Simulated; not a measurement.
# Au4Al4, a composed functional: a self-consistent calculation at fixed positions

Program: an electronic-structure code (development build), plane waves with its own PAW datasets. The cell is a known structure type with other elements put in, at an estimated volume. It was generated, and needn't be a real material.

## Input

Lengths are in Å, energies in eV and positions fractional. Keys for the starting density, mixing and convergence are left out.

```yaml
crystal:
  lattice:
    - [4.999326, 0.0, 0.0]
    - [0.0, 4.999326, 0.0]
    - [0.0, 0.0, 4.999326]
  atoms:
    - { symbol: Au, position: [0.15, 0.15, 0.15] }
    - { symbol: Au, position: [0.35, 0.85, 0.65] }
    - { symbol: Au, position: [0.65, 0.35, 0.85] }
    - { symbol: Au, position: [0.85, 0.65, 0.35] }
    - { symbol: Al, position: [0.844, 0.844, 0.844] }
    - { symbol: Al, position: [0.656, 0.156, 0.344] }
    - { symbol: Al, position: [0.344, 0.656, 0.156] }
    - { symbol: Al, position: [0.156, 0.344, 0.656] }
kpoints:
  mp_grid: { grid: [4, 4, 4], shift: [0.0, 0.0, 0.0] }
magnetization:
  spin_polarized: false
scf:
  occupations: { method: fermi_dirac, width: 0.0273 }
  lower_state_search: "off"
hamiltonian:
  pseudopotentials: { kind: paw }
  xc: { exchange: { rpw86: 0.35, pbe: 0.65 }, correlation: pbe }
basis:
  ecutwfc: 420
```

## Result

- Free energy: -54875.4728 eV per cell, -6859.4341 eV per atom (its zero depends on the PAW datasets)
- Energy extrapolated to zero smearing: -54875.4666 eV per cell
- Valence electrons: 88
- k-points at the start of the run: 11
- Spin: not polarised

Electrons near each atom are the smooth valence density's integral over a sphere (radii in Å: Au 1.40, Al 1.40). The spheres may overlap, only waves up to 11 Å⁻¹ are summed, and the values aren't ionic charges.

| Atom | Electrons |
|---|---|
| Au 1 | 18.09 |
| Au 2 | 18.09 |
| Au 3 | 18.09 |
| Au 4 | 18.09 |
| Al 5 | 2.29 |
| Al 6 | 2.29 |
| Al 7 | 2.29 |
| Al 8 | 2.29 |

Long-wave Fourier components of the smooth valence density, as the integral over the cell of the density times exp(-iG·r), in electrons:

| h k l | d, Å | Re | Im |
|---|---|---|---|
| 0 1 1 | 3.535 | 0.00 | -23.6 |
| 0 1 -1 | 3.535 | 0.00 | -23.6 |
| 1 0 1 | 3.535 | 0.00 | -23.6 |
| 1 0 -1 | 3.535 | 0.00 | 23.6 |
| 1 1 0 | 3.535 | 0.00 | -23.6 |
| 1 -1 0 | 3.535 | 0.00 | -23.6 |
| 1 1 1 | 2.886 | 9.45 | 23.0 |
| 1 1 -1 | 2.886 | 9.45 | -23.0 |
| 1 -1 1 | 2.886 | 9.45 | -23.0 |
| 1 -1 -1 | 2.886 | 9.45 | 23.0 |
| 0 0 2 | 2.500 | -12.2 | 0.00 |
| 0 2 0 | 2.500 | -12.2 | 0.00 |
| 2 0 0 | 2.500 | -12.2 | 0.00 |
| 0 1 2 | 2.236 | 0.00 | -18.7 |

This state isn't known to be the ground state.
